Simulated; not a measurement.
# CoNa3F6, PBEsol: a self-consistent calculation at fixed positions

Program: an electronic-structure code (development build), plane waves with its own PAW datasets. The cell is a known structure type with other elements put in, at an estimated volume. It was generated, and needn't be a real material.

## Input

Lengths are in Å, energies in eV and positions fractional. Keys for the starting density, mixing and convergence are left out.

```yaml
crystal:
  lattice:
    - [0.0, 5.54341682, 0.0]
    - [2.77431963, -2.77170841, 3.91989669]
    - [2.77431963, 2.77170841, -3.91989669]
  atoms:
    - { symbol: Co, position: [0.0, 0.0, 0.0] }
    - { symbol: Na, position: [0.5, 0.5, 0.5] }
    - { symbol: Na, position: [0.7515, 0.2515, 0.7485] }
    - { symbol: Na, position: [0.2485, 0.7485, 0.2515] }
    - { symbol: F, position: [0.2192, 0.2192, 0.7808] }
    - { symbol: F, position: [0.7808, 0.7808, 0.2192] }
    - { symbol: F, position: [0.2166, 0.2335, 0.2335] }
    - { symbol: F, position: [0.7834, 0.7665, 0.7665] }
    - { symbol: F, position: [0.7834, 0.2335, 0.2335] }
    - { symbol: F, position: [0.2166, 0.7665, 0.7665] }
kpoints:
  mp_grid: { grid: [4, 4, 4], shift: [0.0, 0.0, 0.0] }
magnetization:
  spin_polarized: false
scf:
  occupations: { method: fermi_dirac }
  lower_state_search: "off"
hamiltonian:
  pseudopotentials: { kind: paw }
  xc: pbesol
basis:
  ecutwfc: 420
```

## Result

- Free energy: -14329.5324 eV per cell, -1432.9532 eV per atom (its zero depends on the PAW datasets)
- Energy extrapolated to zero smearing: -14329.5322 eV per cell
- Valence electrons: 86
- k-points at the start of the run: 18
- Spin: not polarised

Electrons near each atom are the smooth valence density's integral over a sphere (radii in Å: Co 1.39, Na 1.40, F 0.96). The spheres may overlap, only waves up to 11 Å⁻¹ are summed, and the values aren't ionic charges.

| Atom | Electrons |
|---|---|
| Co 1 | 19.85 |
| Na 2 | 8.69 |
| Na 3 | 8.11 |
| Na 4 | 8.11 |
| F 5 | 6.78 |
| F 6 | 6.78 |
| F 7 | 6.75 |
| F 8 | 6.75 |
| F 9 | 6.75 |
| F 10 | 6.75 |

Long-wave Fourier components of the smooth valence density, as its integral over the cell times exp(-iG·r), in electrons:

| h k l | d, Å | Re | Im |
|---|---|---|---|
| 0 0 1 | 4.529 | 11.7 | 0.00 |
| 0 1 0 | 4.529 | 11.7 | 0.00 |
| 1 0 0 | 4.526 | 14.7 | 0.00 |
| 1 -1 1 | 4.526 | 14.7 | 0.00 |
| 1 -1 0 | 3.922 | 19.4 | 0.00 |
| 1 0 1 | 3.922 | 19.4 | 0.00 |
| 0 1 -1 | 3.920 | 19.8 | 0.00 |
| 0 1 1 | 2.774 | 21.1 | 0.00 |
| 1 0 -1 | 2.772 | 21.9 | 0.00 |
| 1 -1 2 | 2.772 | 21.9 | 0.00 |
| 1 1 0 | 2.772 | 21.9 | 0.00 |
| 1 -2 1 | 2.772 | 21.9 | 0.00 |
| 2 -1 1 | 2.772 | 22.5 | 0.00 |
| 1 0 2 | 2.365 | 3.00 | 0.00 |

This state isn't known to be the ground state.
